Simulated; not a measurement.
# Pd3Lu, r2SCAN: a self-consistent calculation at fixed positions

Program: an electronic-structure code (development build), plane waves with its own PAW datasets. The cell is a known structure type with other elements put in, then strained and with its atoms displaced. It was generated, and needn't be a real material.

## Input

Lengths are in Å, energies in eV and positions fractional. Keys for the starting density, mixing and convergence are left out.

```yaml
crystal:
  lattice:
    - [3.977097, -0.014857, 0.01606]
    - [-0.014857, 3.936305, -0.054187]
    - [0.01606, -0.054187, 3.93565]
  atoms:
    - { symbol: Pd, position: [0.974279, 0.487634, 0.522418] }
    - { symbol: Pd, position: [0.51823, 0.992424, 0.504169] }
    - { symbol: Pd, position: [0.500928, 0.491475, 0.993059] }
    - { symbol: Lu, position: [0.995405, 0.989712, 0.984596] }
kpoints:
  mp_grid: { grid: [5, 5, 5], shift: [0.0, 0.5, 0.5] }
magnetization:
  spin_polarized: false
scf:
  occupations: { method: fermi_dirac }
  lower_state_search: "off"
hamiltonian:
  pseudopotentials: { kind: paw }
  xc: r2scan
basis:
  ecutwfc: 500
```

## Result

- Free energy: -35704.2328 eV per cell, -8926.0582 eV per atom (its zero depends on the PAW datasets)
- Energy extrapolated to zero smearing: -35704.2098 eV per cell
- Valence electrons: 79
- k-points at the start of the run: 63
- Spin: not polarised

Electrons near each atom are the smooth valence density's integral over a sphere (radii in Å: Pd 1.40, Lu 1.40). The spheres may overlap, only waves up to 11 Å⁻¹ are summed, and the values aren't ionic charges.

| Atom | Electrons |
|---|---|
| Pd 1 | 17.60 |
| Pd 2 | 17.58 |
| Pd 3 | 17.57 |
| Lu 4 | 23.21 |

Long-wave Fourier components of the smooth valence density, as the integral over the cell of the density times exp(-iG·r), in electrons:

| h k l | d, Å | Re | Im |
|---|---|---|---|
| 1 0 0 | 3.977 | 5.68 | 4.50 |
| 0 1 0 | 3.935 | 5.77 | 0.11 |
| 0 0 1 | 3.934 | 5.81 | 4.84 |
| 0 1 -1 | 2.821 | 5.24 | 0.94 |
| 1 0 1 | 2.808 | 5.24 | -0.10 |
| 1 -1 0 | 2.808 | 5.62 | -0.37 |
| 1 1 0 | 2.787 | 5.71 | 0.21 |
| 1 0 -1 | 2.786 | 5.89 | -4.82 |
| 0 1 1 | 2.745 | 5.27 | 0.66 |
| 1 -1 1 | 2.313 | 41.2 | -1.49 |
| 1 1 -1 | 2.289 | 40.3 | 2.93 |
| 1 1 1 | 2.260 | 40.0 | 3.48 |
| 1 -1 -1 | 2.259 | 39.8 | -1.99 |
| 2 0 0 | 1.988 | 33.9 | 1.29 |

This state isn't known to be the ground state.
